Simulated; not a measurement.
# HfSn6Fe6, PBE: a self-consistent calculation at fixed positions

Program: an electronic-structure code (development build), plane waves with its own PAW datasets. The cell is a known structure type with other elements put in, then strained and with its atoms displaced. It was generated, and needn't be a real material.

## Input

Lengths are in Å, energies in eV and positions fractional. Keys for the starting density, mixing and convergence are left out.

```yaml
crystal:
  lattice:
    - [5.379383, 0.02288, -0.013943]
    - [-2.669876, 4.72526, 0.029984]
    - [-0.022238, 0.042384, 8.903623]
  atoms:
    - { symbol: Hf, position: [0.994866, 0.979127, 0.009805] }
    - { symbol: Sn, position: [0.325526, 0.66059, 0.495041] }
    - { symbol: Sn, position: [0.665368, 0.330558, 0.499063] }
    - { symbol: Sn, position: [0.341067, 0.651421, 0.989999] }
    - { symbol: Sn, position: [0.668352, 0.322631, 0.013835] }
    - { symbol: Sn, position: [0.97234, 0.971347, 0.350773] }
    - { symbol: Sn, position: [0.997255, 0.991937, 0.654569] }
    - { symbol: Fe, position: [0.500454, 0.983664, 0.245785] }
    - { symbol: Fe, position: [0.509856, 0.515951, 0.235967] }
    - { symbol: Fe, position: [0.995051, 0.509289, 0.236261] }
    - { symbol: Fe, position: [0.985691, 0.507481, 0.740956] }
    - { symbol: Fe, position: [0.496626, 0.497306, 0.765567] }
    - { symbol: Fe, position: [0.507544, 0.005989, 0.743183] }
kpoints:
  mp_grid: { grid: [4, 4, 2], shift: [0.0, 0.0, 0.5] }
magnetization:
  spin_polarized: false
scf:
  occupations: { method: fermi_dirac }
  lower_state_search: "off"
hamiltonian:
  pseudopotentials: { kind: paw }
  xc: pbe
basis:
  ecutwfc: 420
```

## Result

- Free energy: -78746.8409 eV per cell, -6057.4493 eV per atom (its zero depends on the PAW datasets)
- Energy extrapolated to zero smearing: -78746.4083 eV per cell
- Valence electrons: 206
- k-points at the start of the run: 16
- Spin: not polarised

Electrons near each atom are the smooth valence density's integral over a sphere (radii in Å: Hf 1.40, Sn 1.40, Fe 1.40). The spheres may overlap, only waves up to 11 Å⁻¹ are summed, and the values aren't ionic charges.

| Atom | Electrons |
|---|---|
| Hf 1 | 23.73 |
| Sn 2 | 12.35 |
| Sn 3 | 12.36 |
| Sn 4 | 12.53 |
| Sn 5 | 12.53 |
| Sn 6 | 12.38 |
| Sn 7 | 12.36 |
| Fe 8 | 15.70 |
| Fe 9 | 15.74 |
| Fe 10 | 15.71 |
| Fe 11 | 15.66 |
| Fe 12 | 15.68 |
| Fe 13 | 15.63 |

Long-wave Fourier components of the smooth valence density, as its integral over the cell times exp(-iG·r), in electrons:

| h k l | d, Å | Re | Im |
|---|---|---|---|
| 0 0 1 | 8.903 | 12.5 | -2.05 |
| 0 1 0 | 4.736 | -6.91 | 7.65 |
| 1 0 0 | 4.695 | -6.29 | 5.74 |
| 1 -1 0 | 4.661 | -5.49 | -2.38 |
| 0 0 2 | 4.452 | -24.8 | -7.64 |
| 0 1 1 | 4.198 | 9.17 | 0.21 |
| 0 1 -1 | 4.165 | 1.79 | 1.72 |
| 1 0 1 | 4.153 | 8.34 | -0.61 |
| 1 0 -1 | 4.152 | 4.05 | 0.78 |
| 1 -1 -1 | 4.145 | 10.4 | 0.01 |
| 1 -1 1 | 4.114 | 13.1 | -1.26 |
| 0 1 2 | 3.260 | 14.9 | -3.16 |
| 1 -1 -2 | 3.234 | 22.4 | -3.33 |
| 1 0 2 | 3.231 | 20.6 | -6.81 |

This state isn't known to be the ground state.
